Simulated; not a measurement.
# Tb4Rb4O4, a composed functional: a self-consistent calculation at fixed positions

Program: an electronic-structure code (development build), plane waves with its own PAW datasets. The cell is a known structure type with other elements put in, at an estimated volume. It was generated, and needn't be a real material.

## Input

Lengths are in Å, energies in eV and positions fractional. Keys for the starting density, mixing and convergence are left out.

```yaml
crystal:
  lattice:
    - [0.0, 0.0, 6.113149]
    - [5.219388, -5.219388, 3.056575]
    - [5.219388, 5.219388, -3.056575]
  atoms:
    - { symbol: Tb, position: [0.1482, 0.0, 0.2964] }
    - { symbol: Tb, position: [0.1482, 0.7036, 0.0] }
    - { symbol: Tb, position: [0.8518, 0.0, 0.7036] }
    - { symbol: Tb, position: [0.8518, 0.2964, 0.0] }
    - { symbol: Rb, position: [0.5, 0.682, 0.682] }
    - { symbol: Rb, position: [0.182, 0.318, 0.682] }
    - { symbol: Rb, position: [0.5, 0.318, 0.318] }
    - { symbol: Rb, position: [0.818, 0.682, 0.318] }
    - { symbol: O, position: [0.0, 0.378, 0.378] }
    - { symbol: O, position: [0.378, 0.622, 0.378] }
    - { symbol: O, position: [0.0, 0.622, 0.622] }
    - { symbol: O, position: [0.622, 0.378, 0.622] }
kpoints:
  mp_grid: { grid: [4, 3, 3], shift: [0.5, 0.5, 0.5] }
magnetization:
  spin_polarized: false
scf:
  occupations: { method: cold, width: 0.0186 }
hamiltonian:
  pseudopotentials: { kind: paw }
  xc: { exchange: r2scan, correlation: pbesol }
basis:
  ecutwfc: 500
```

## Result

- Free energy: -55261.5607 eV per cell, -4605.1301 eV per atom (its zero depends on the PAW datasets)
- Energy extrapolated to zero smearing: -55261.5606 eV per cell
- Valence electrons: 136
- k-points at the start of the run: 12
- Spin: not polarised

Electrons near each atom are the smooth valence density's integral over a sphere (radii in Å: Tb 1.40, Rb 1.40, O 0.95). The spheres may overlap, only waves up to 11 Å⁻¹ are summed, and the values aren't ionic charges.

| Atom | Electrons |
|---|---|
| Tb 1 | 16.74 |
| Tb 2 | 16.74 |
| Tb 3 | 16.74 |
| Tb 4 | 16.74 |
| Rb 5 | 7.66 |
| Rb 6 | 7.66 |
| Rb 7 | 7.66 |
| Rb 8 | 7.66 |
| O 9 | 5.56 |
| O 10 | 5.56 |
| O 11 | 5.56 |
| O 12 | 5.56 |

Long-wave Fourier components of the smooth valence density, as its integral over the cell times exp(-iG·r), in electrons:

| h k l | d, Å | Re | Im |
|---|---|---|---|
| 0 1 0 | 7.381 | -5.52 | 0.00 |
| 0 0 1 | 7.381 | -5.52 | 0.00 |
| 1 0 -1 | 5.275 | 32.6 | 0.00 |
| 1 1 0 | 5.275 | 32.6 | 0.00 |
| 1 1 -1 | 5.275 | 32.6 | 0.00 |
| 1 0 0 | 5.275 | 32.6 | 0.00 |
| 0 1 1 | 5.219 | -0.88 | 0.00 |
| 0 1 -1 | 5.219 | -0.89 | 0.00 |
| 1 0 -2 | 3.710 | -4.74 | 0.00 |
| 1 1 1 | 3.710 | -4.75 | 0.00 |
| 1 1 -2 | 3.710 | -4.76 | 0.00 |
| 1 2 0 | 3.710 | -4.74 | 0.00 |
| 1 2 -1 | 3.710 | -4.76 | 0.00 |
| 1 -1 -1 | 3.710 | -4.75 | 0.00 |

This state isn't known to be the ground state.
